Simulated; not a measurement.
# SiY, r2SCAN: a self-consistent calculation at fixed positions

Program: an electronic-structure code (development build), plane waves with its own PAW datasets. The cell is a known structure type with other elements put in, then strained and with its atoms displaced. It was generated, and needn't be a real material.

## Input

Lengths are in Å, energies in eV and positions fractional. Keys for the starting density, mixing and convergence are left out.

```yaml
crystal:
  lattice:
    - [0.036641, 2.893448, 2.874927]
    - [2.725759, 0.124747, 2.786821]
    - [2.832073, 2.911656, 0.018433]
  atoms:
    - { symbol: Si, position: [0.975668, 0.032196, 0.993886] }
    - { symbol: "Y", position: [0.500907, 0.495185, 0.510116] }
kpoints:
  mp_grid: { grid: [6, 6, 6], shift: [0.0, 0.5, 0.0] }
magnetization:
  spin_polarized: false
scf:
  occupations: { method: fermi_dirac }
  lower_state_search: "off"
hamiltonian:
  pseudopotentials: { kind: paw }
  xc: r2scan
basis:
  ecutwfc: 500
```

## Result

- Free energy: -4499.6291 eV per cell, -2249.8145 eV per atom (its zero depends on the PAW datasets)
- Energy extrapolated to zero smearing: -4499.6030 eV per cell
- Valence electrons: 15
- k-points at the start of the run: 108
- Spin: not polarised

Electrons near each atom are the smooth valence density's integral over a sphere (radii in Å: Si 1.40, Y 1.40). The spheres may overlap, only waves up to 11 Å⁻¹ are summed, and the values aren't ionic charges.

| Atom | Electrons |
|---|---|
| Si 1 | 3.41 |
| Y 2 | 9.02 |

Long-wave Fourier components of the smooth valence density, as its integral over the cell times exp(-iG·r), in electrons:

| h k l | d, Å | Re | Im |
|---|---|---|---|
| 1 1 1 | 3.308 | -4.41 | 0.21 |
| 0 0 1 | 3.282 | -4.38 | 0.43 |
| 1 0 0 | 3.251 | -4.38 | 0.25 |
| 0 1 0 | 3.118 | -4.26 | -0.43 |
| 1 0 1 | 2.836 | 5.78 | -0.13 |
| 1 1 0 | 2.819 | 5.73 | 0.07 |
| 0 1 1 | 2.757 | 5.49 | -0.30 |
| 2 1 1 | 2.039 | 2.98 | -0.13 |
| 1 1 2 | 2.030 | 2.92 | -0.30 |
| 1 0 -1 | 1.998 | 2.82 | 0.16 |
| 0 1 -1 | 1.962 | 2.74 | 0.25 |
| 1 2 1 | 1.946 | 2.67 | -0.02 |
| 1 -1 0 | 1.928 | 2.62 | -0.10 |
| 2 1 2 | 1.744 | -2.27 | 0.20 |

This state isn't known to be the ground state.
